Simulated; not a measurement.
# LaRh2Si2, PBE with spin-orbit coupling: a self-consistent calculation at fixed positions

Program: an electronic-structure code (development build), plane waves with its own PAW datasets. The cell is a known structure type with other elements put in, then strained and with its atoms displaced. It was generated, and needn't be a real material.

## Input

Lengths are in Å, energies in eV and positions fractional. Keys for the starting density, mixing and convergence are left out.

```yaml
crystal:
  lattice:
    - [0.004651, 4.199994, 0.046193]
    - [4.2111, 0.004651, 0.07429]
    - [2.016573, 2.045552, -5.197004]
  atoms:
    - { symbol: La, position: [0.071155, 0.95073, 0.001106] }
    - { symbol: Rh, position: [0.740721, 0.390708, 0.449238], spin: 1, spin_axis: [0.33961, 0.34449, -0.87521] }
    - { symbol: Rh, position: [0.221342, 0.81996, 0.437248], spin: -1, spin_axis: [0.33961, 0.34449, -0.87521] }
    - { symbol: Si, position: [0.357351, 0.330446, 0.237475] }
    - { symbol: Si, position: [0.537822, 0.604573, 0.798099] }
kpoints:
  mp_grid: { grid: [5, 5, 4], shift: [0.0, 0.5, 0.5] }
magnetization:
  noncollinear: true
  spin_orbit: true
scf:
  occupations: { method: cold, width: 0.0135 }
hamiltonian:
  pseudopotentials: { kind: paw_fr }
  xc: pbe
basis:
  ecutwfc: 420
```

## Result

- Free energy: -20338.3567 eV per cell, -4067.6713 eV per atom (its zero depends on the PAW datasets)
- Energy extrapolated to zero smearing: -20338.3567 eV per cell
- Valence electrons: 53
- k-points at the start of the run: 100
- Spin: spinor wavefunctions, with every site's spin moment under 0.01 μB

Electrons near each atom are the smooth valence density's integral over a sphere (radii in Å: La 1.40, Rh 1.40, Si 1.40). The spheres may overlap, only waves up to 11 Å⁻¹ are summed, and the values aren't ionic charges.

| Atom | Electrons |
|---|---|
| La 1 | 8.43 |
| Rh 2 | 16.36 |
| Rh 3 | 16.51 |
| Si 4 | 4.24 |
| Si 5 | 3.52 |

Long-wave Fourier components of the smooth valence density, as its integral over the cell times exp(-iG·r), in electrons:

| h k l | d, Å | Re | Im |
|---|---|---|---|
| 0 0 1 | 5.254 | -18.5 | -10.3 |
| 0 1 0 | 3.955 | -1.26 | 4.83 |
| 1 0 0 | 3.929 | 3.76 | -3.45 |
| 1 0 1 | 3.870 | 0.44 | -4.34 |
| 0 1 1 | 3.861 | 8.51 | -0.53 |
| 1 1 1 | 2.975 | -14.1 | 4.11 |
| 1 -1 0 | 2.970 | -10.0 | -17.3 |
| 0 1 -1 | 2.740 | 5.94 | -1.63 |
| 1 0 -1 | 2.719 | 3.09 | -1.10 |
| 1 0 2 | 2.661 | 5.43 | 0.57 |
| 0 1 2 | 2.647 | -2.23 | 0.66 |
| 1 1 0 | 2.635 | 18.8 | -9.79 |
| 0 0 2 | 2.627 | 16.0 | 12.6 |
| 1 -1 1 | 2.596 | 9.66 | 14.8 |

This state isn't known to be the ground state.
